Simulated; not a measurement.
# MnFeF5, PBEsol with spin-orbit coupling: a self-consistent calculation at fixed positions

Program: an electronic-structure code (development build), plane waves with its own PAW datasets. The cell is a known structure type with other elements put in, at an estimated volume. It was generated, and needn't be a real material.

## Input

Lengths are in Å, energies in eV and positions fractional. Keys for the starting density, mixing and convergence are left out.

```yaml
crystal:
  lattice:
    - [0.0, 0.0, 3.526807]
    - [3.682506, -3.074828, 1.763403]
    - [3.682506, 3.074828, -1.763403]
  atoms:
    - { symbol: Mn, position: [0.0, 0.0, 0.0], spin: 4.5, spin_axis: [-0.84007, -0.53648, 0.08041] }
    - { symbol: Fe, position: [0.0, 0.5, 0.5], spin: 4, spin_axis: [-0.84007, -0.53648, 0.08041] }
    - { symbol: F, position: [0.0, 0.742, 0.742] }
    - { symbol: F, position: [0.0, 0.258, 0.258] }
    - { symbol: F, position: [0.5, 0.5, 0.5] }
    - { symbol: F, position: [0.709, 0.791, 0.209] }
    - { symbol: F, position: [0.291, 0.209, 0.791] }
kpoints:
  mp_grid: { grid: [6, 4, 4], shift: [0.0, 0.5, 0.5] }
magnetization:
  noncollinear: true
  spin_orbit: true
scf:
  occupations: { method: methfessel_paxton, width: 0.0824 }
hamiltonian:
  pseudopotentials: { kind: paw_fr }
  xc: pbesol
basis:
  ecutwfc: 420
```

## Result

- Free energy: -12319.9958 eV per cell, -1759.9994 eV per atom (its zero depends on the PAW datasets)
- Energy extrapolated to zero smearing: -12319.9957 eV per cell
- Valence electrons: 66
- k-points at the start of the run: 48
- Spin: spinor wavefunctions
- Total spin moment of the cell: about (-6.4, -0.3, 0.0) μB

Electrons near each atom are the smooth valence density's integral over a sphere (radii in Å: Mn 1.40, Fe 1.40, F 0.96). The spheres may overlap, only waves up to 11 Å⁻¹ are summed, and the values aren't ionic charges. The spin moments are the program's own, under a smooth weight round each atom that overlaps its neighbours', so an atom can show some of a neighbour's spin and they needn't add up to the total.

| Atom | Electrons | Spin moment (x, y, z), μB |
|---|---|---|
| Mn 1 | 14.41 | -4.13, -0.21, 0.00 |
| Fe 2 | 18.33 | -1.44, -0.07, 0.00 |
| F 3 | 6.79 | -0.41, -0.02, 0.00 |
| F 4 | 6.79 | -0.41, -0.02, 0.00 |
| F 5 | 6.83 | -0.37, -0.02, 0.00 |
| F 6 | 6.77 | -0.34, -0.02, 0.00 |
| F 7 | 6.77 | -0.34, -0.02, 0.00 |

Long-wave Fourier components of the smooth valence density, as its integral over the cell times exp(-iG·r), in electrons:

| h k l | d, Å | Re | Im |
|---|---|---|---|
| 0 0 1 | 4.721 | -4.80 | 0.00 |
| 0 1 0 | 4.721 | -4.80 | 0.00 |
| 0 1 1 | 3.683 | 29.6 | 0.00 |
| 1 0 -1 | 3.181 | -7.22 | 0.00 |
| 1 1 0 | 3.181 | -7.22 | 0.00 |
| 0 1 -1 | 3.075 | 28.8 | 0.00 |
| 1 0 0 | 3.059 | 24.5 | 0.00 |
| 1 1 -1 | 3.059 | 24.5 | 0.00 |
| 0 0 2 | 2.360 | 5.75 | 0.00 |
| 0 2 0 | 2.360 | 5.75 | 0.00 |
| 1 1 1 | 2.353 | 2.20 | 0.00 |
| 1 -1 -1 | 2.353 | 2.20 | 0.00 |
| 1 0 -2 | 2.353 | 2.20 | 0.00 |
| 1 2 0 | 2.353 | 2.20 | 0.00 |

This state isn't known to be the ground state.
